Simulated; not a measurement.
# B2Eu2Ba3, a composed functional: a self-consistent calculation at fixed positions

Program: an electronic-structure code (development build), plane waves with its own PAW datasets. The cell is a known structure type with other elements put in, then strained and with its atoms displaced. It was generated, and needn't be a real material.

## Input

Lengths are in Å, energies in eV and positions fractional. Keys for the starting density, mixing and convergence are left out.

```yaml
crystal:
  lattice:
    - [0.03377, 0.023855, 5.275657]
    - [4.644, -0.057483, 0.029664]
    - [2.176023, 10.319575, -2.57594]
  atoms:
    - { symbol: B, position: [0.420399, 0.028513, 0.891441] }
    - { symbol: B, position: [0.56359, 0.953601, 0.126969] }
    - { symbol: Eu, position: [0.361499, 0.658931, 0.723256] }
    - { symbol: Eu, position: [0.618755, 0.376051, 0.28151] }
    - { symbol: Ba, position: [0.015264, 0.494611, 0.990371] }
    - { symbol: Ba, position: [0.160925, 0.824529, 0.359374] }
    - { symbol: Ba, position: [0.807765, 0.176038, 0.645599] }
kpoints:
  mp_grid: { grid: [4, 4, 2], shift: [0.0, 0.0, 0.5] }
magnetization:
  spin_polarized: false
scf:
  occupations: { method: fermi_dirac, width: 0.0866 }
  lower_state_search: "off"
hamiltonian:
  pseudopotentials: { kind: paw }
  xc: { exchange: { rpw86: 0.57, rpbe: 0.43 }, correlation: pbe }
basis:
  ecutwfc: 420
```

## Result

- Free energy: -35868.1572 eV per cell, -5124.0225 eV per atom (its zero depends on the PAW datasets)
- Energy extrapolated to zero smearing: -35867.6962 eV per cell
- Valence electrons: 70
- k-points at the start of the run: 16
- Spin: not polarised

Electrons near each atom are the smooth valence density's integral over a sphere (radii in Å: B 1.15, Eu 1.40, Ba 1.40). The spheres may overlap, only waves up to 11 Å⁻¹ are summed, and the values aren't ionic charges.

| Atom | Electrons |
|---|---|
| B 1 | 2.20 |
| B 2 | 2.20 |
| Eu 3 | 14.79 |
| Eu 4 | 14.77 |
| Ba 5 | 7.33 |
| Ba 6 | 7.39 |
| Ba 7 | 7.40 |

Long-wave Fourier components of the smooth valence density, as its integral over the cell times exp(-iG·r), in electrons:

| h k l | d, Å | Re | Im |
|---|---|---|---|
| 0 0 1 | 10.357 | -3.79 | 0.56 |
| 0 0 2 | 5.179 | -21.3 | 1.59 |
| 1 0 0 | 5.123 | -10.6 | -1.42 |
| 1 0 -1 | 5.101 | -8.34 | -2.10 |
| 0 1 0 | 4.554 | -12.2 | 1.83 |
| 0 1 1 | 4.506 | -13.4 | 1.42 |
| 1 0 1 | 4.211 | 13.7 | -0.10 |
| 1 0 -2 | 4.173 | 14.6 | -0.86 |
| 0 1 -1 | 3.898 | 7.78 | -1.69 |
| 0 1 2 | 3.809 | 6.55 | -3.29 |
| 1 1 0 | 3.508 | 22.4 | -0.31 |
| 1 -1 -1 | 3.463 | 21.8 | 5.61 |
| 0 0 3 | 3.453 | 20.9 | 0.28 |
| 1 1 -1 | 3.335 | -17.0 | -0.33 |

This state isn't known to be the ground state.
